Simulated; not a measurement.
# Sb2Mg2Cu2, PBE: a self-consistent calculation at fixed positions

Program: an electronic-structure code (development build), plane waves with its own PAW datasets. The cell is strained, with displaced atoms. It was generated, and needn't be a real material.

## Input

Lengths are in Å, energies in eV and positions fractional. Keys for the starting density, mixing and convergence are left out.

```yaml
crystal:
  lattice:
    - [-3.112413, 0.003017, 3.11705]
    - [3.109422, -0.006877, 3.114059]
    - [-0.009894, 6.269686, -0.00386]
  atoms:
    - { symbol: Sb, position: [0.015692, 0.996329, 0.984217] }
    - { symbol: Sb, position: [0.479754, 0.462242, 0.516533] }
    - { symbol: Mg, position: [0.015882, 0.992551, 0.502133] }
    - { symbol: Mg, position: [0.489836, 0.490756, 0.981778] }
    - { symbol: Cu, position: [0.007009, 0.495365, 0.248959] }
    - { symbol: Cu, position: [0.522965, 0.01733, 0.726596] }
kpoints:
  mp_grid: { grid: [4, 4, 3], shift: [0.0, 0.0, 0.5] }
magnetization:
  spin_polarized: false
scf:
  occupations: { method: fermi_dirac }
  lower_state_search: "off"
hamiltonian:
  pseudopotentials: { kind: paw }
  xc: pbe
basis:
  ecutwfc: 420
```

## Result

- Free energy: -30068.0228 eV per cell, -5011.3371 eV per atom (its zero depends on the PAW datasets)
- Energy extrapolated to zero smearing: -30068.0025 eV per cell
- Valence electrons: 88
- k-points at the start of the run: 26
- Spin: not polarised

Electrons near each atom are the smooth valence density's integral over a sphere (radii in Å: Sb 1.40, Mg 1.40, Cu 1.40). The spheres may overlap, only waves up to 11 Å⁻¹ are summed, and the values aren't ionic charges.

| Atom | Electrons |
|---|---|
| Sb 1 | 13.16 |
| Sb 2 | 13.27 |
| Mg 3 | 8.96 |
| Mg 4 | 8.90 |
| Cu 5 | 18.55 |
| Cu 6 | 18.82 |

Long-wave Fourier components of the smooth valence density, as the integral over the cell of the density times exp(-iG·r), in electrons:

| h k l | d, Å | Re | Im |
|---|---|---|---|
| 0 0 1 | 6.270 | -2.54 | 3.58 |
| 1 0 0 | 4.405 | 0.18 | -2.26 |
| 0 1 0 | 4.401 | 0.24 | -4.82 |
| 0 1 -1 | 3.607 | 0.96 | -28.3 |
| 1 0 1 | 3.607 | 4.82 | -31.6 |
| 1 0 -1 | 3.602 | 10.0 | 32.1 |
| 0 1 1 | 3.597 | 3.97 | 32.4 |
| 0 0 2 | 3.135 | 3.16 | -3.15 |
| 1 1 0 | 3.116 | 2.85 | 7.03 |
| 1 -1 0 | 3.111 | 2.90 | -1.52 |
| 1 1 -1 | 2.791 | 5.96 | -6.02 |
| 1 -1 1 | 2.790 | 2.76 | 3.57 |
| 1 1 1 | 2.789 | -1.28 | 0.23 |
| 1 -1 -1 | 2.783 | 1.21 | -1.83 |

This state isn't known to be the ground state.
